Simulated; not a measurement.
# Mg4Sb4Sr2, r2SCAN: a self-consistent calculation at fixed positions

Program: an electronic-structure code (development build), plane waves with its own PAW datasets. The cell is strained, with displaced atoms. It was generated, and needn't be a real material.

## Input

Lengths are in Å, energies in eV and positions fractional. Keys for the starting density, mixing and convergence are left out.

```yaml
crystal:
  lattice:
    - [6.961892, 3.999439, -0.344087]
    - [-2.300074, 3.963834, 0.019404]
    - [-0.30278, -0.137484, 8.089755]
  atoms:
    - { symbol: Mg, position: [0.170437, 0.522942, 0.645974] }
    - { symbol: Mg, position: [0.671619, 0.993108, 0.641631] }
    - { symbol: Mg, position: [0.304077, 0.012439, 0.369288] }
    - { symbol: Mg, position: [0.84327, 0.50064, 0.38444] }
    - { symbol: Sb, position: [0.175428, 0.525963, 0.271627] }
    - { symbol: Sb, position: [0.647599, 0.064593, 0.262797] }
    - { symbol: Sb, position: [0.340572, 0.029165, 0.76355] }
    - { symbol: Sb, position: [0.839907, 0.472997, 0.734372] }
    - { symbol: Sr, position: [0.011416, 0.028307, 0.992726] }
    - { symbol: Sr, position: [0.491402, 0.529591, 0.99015] }
kpoints:
  mp_grid: { grid: [3, 4, 3], shift: [0.5, 0.5, 0.0] }
magnetization:
  spin_polarized: false
scf:
  occupations: { method: cold, width: 0.1134 }
  lower_state_search: "off"
hamiltonian:
  pseudopotentials: { kind: paw }
  xc: r2scan
basis:
  ecutwfc: 500
```

## Result

- Free energy: -40820.5673 eV per cell, -4082.0567 eV per atom (its zero depends on the PAW datasets)
- Energy extrapolated to zero smearing: -40820.5673 eV per cell
- Valence electrons: 120
- k-points at the start of the run: 18
- Spin: not polarised

Electrons near each atom are the smooth valence density's integral over a sphere (radii in Å: Mg 1.40, Sb 1.40, Sr 1.40). The spheres may overlap, only waves up to 11 Å⁻¹ are summed, and the values aren't ionic charges.

| Atom | Electrons |
|---|---|
| Mg 1 | 8.90 |
| Mg 2 | 8.89 |
| Mg 3 | 8.98 |
| Mg 4 | 8.89 |
| Sb 5 | 13.37 |
| Sb 6 | 13.26 |
| Sb 7 | 13.35 |
| Sb 8 | 13.37 |
| Sr 9 | 8.00 |
| Sr 10 | 8.03 |

Long-wave Fourier components of the smooth valence density, as the integral over the cell of the density times exp(-iG·r), in electrons:

| h k l | d, Å | Re | Im |
|---|---|---|---|
| 0 0 1 | 8.068 | -10.7 | 2.53 |
| 1 0 0 | 8.008 | -0.06 | -3.27 |
| 1 0 -1 | 5.937 | -0.92 | -3.12 |
| 1 0 1 | 5.460 | -5.06 | -1.38 |
| 0 1 0 | 4.583 | -0.80 | -5.93 |
| 0 0 2 | 4.034 | -34.6 | 6.20 |
| 2 0 0 | 4.004 | -24.7 | -0.67 |
| 0 1 1 | 3.998 | 2.70 | -0.33 |
| 1 -1 0 | 3.984 | -30.1 | -2.71 |
| 0 1 -1 | 3.971 | 3.32 | -0.32 |
| 1 1 0 | 3.971 | -20.0 | 1.11 |
| 1 0 -2 | 3.730 | -3.35 | 2.02 |
| 2 0 -1 | 3.712 | 43.2 | 0.42 |
| 1 -1 -1 | 3.643 | 11.5 | -0.77 |

This state isn't known to be the ground state.
